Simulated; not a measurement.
# DyBrBi2O4, r2SCAN: a self-consistent calculation at fixed positions

Program: an electronic-structure code (development build), plane waves with its own PAW datasets. The cell is strained, with displaced atoms. It was generated, and needn't be a real material.

## Input

Lengths are in Å, energies in eV and positions fractional. Keys for the starting density, mixing and convergence are left out.

```yaml
crystal:
  lattice:
    - [3.798473, 0.010509, 0.014888]
    - [0.010509, 3.85989, 0.024458]
    - [0.035157, 0.057755, 8.867321]
  atoms:
    - { symbol: Dy, position: [0.009015, 0.992908, 0.994732] }
    - { symbol: Br, position: [0.045785, 0.024735, 0.488412] }
    - { symbol: Bi, position: [0.48808, 0.502062, 0.709498] }
    - { symbol: Bi, position: [0.49631, 0.543449, 0.255908] }
    - { symbol: O, position: [0.484874, 0.994164, 0.841764] }
    - { symbol: O, position: [0.041502, 0.493008, 0.840948] }
    - { symbol: O, position: [0.499324, 0.020741, 0.156161] }
    - { symbol: O, position: [0.977174, 0.465342, 0.149216] }
kpoints:
  mp_grid: { grid: [5, 5, 2], shift: [0.0, 0.0, 0.0] }
magnetization:
  spin_polarized: true
scf:
  occupations: { method: fermi_dirac }
hamiltonian:
  pseudopotentials: { kind: paw }
  xc: r2scan
basis:
  ecutwfc: 500
```

## Result

- Free energy: -40513.1202 eV per cell, -5064.1400 eV per atom (its zero depends on the PAW datasets)
- Energy extrapolated to zero smearing: -40513.1187 eV per cell
- Valence electrons: 81
- k-points at the start of the run: 26
- Spin: collinear
- Total spin moment of the cell: about 5.0 μB

Electrons near each atom are the smooth valence density's integral over a sphere (radii in Å: Dy 1.40, Br 1.40, Bi 1.40, O 0.95). The spheres may overlap, only waves up to 11 Å⁻¹ are summed, and the values aren't ionic charges. The spin moments are the program's own, from other spheres that don't overlap.

| Atom | Electrons | Spin moment, μB |
|---|---|---|
| Dy 1 | 17.84 | 4.90 |
| Br 2 | 6.14 | 0.00 |
| Bi 3 | 12.78 | 0.00 |
| Bi 4 | 12.99 | 0.00 |
| O 5 | 5.75 | 0.01 |
| O 6 | 5.78 | 0.01 |
| O 7 | 5.83 | 0.01 |
| O 8 | 5.81 | 0.01 |

Long-wave Fourier components of the smooth valence density, as the integral over the cell of the density times exp(-iG·r), in electrons:

| h k l | d, Å | Re | Im |
|---|---|---|---|
| 0 0 1 | 8.867 | 21.4 | -0.02 |
| 0 0 2 | 4.433 | -7.78 | -2.90 |
| 0 1 0 | 3.860 | -0.26 | 0.92 |
| 1 0 0 | 3.798 | -0.99 | -4.00 |
| 0 1 1 | 3.556 | 13.8 | 0.04 |
| 0 1 -1 | 3.522 | 12.0 | 0.09 |
| 1 0 1 | 3.501 | 15.5 | 0.49 |
| 1 0 -1 | 3.482 | 10.7 | -0.71 |
| 0 0 3 | 2.955 | -1.70 | 1.80 |
| 0 1 2 | 2.930 | 27.2 | 2.97 |
| 1 0 2 | 2.896 | 31.2 | 3.69 |
| 0 1 -2 | 2.893 | 29.8 | -5.81 |
| 1 0 -2 | 2.873 | 27.0 | -4.31 |
| 1 1 0 | 2.715 | 11.0 | -3.09 |

This state isn't known to be the ground state. An open f shell has many self-consistent states, and a run often ends in a higher one.
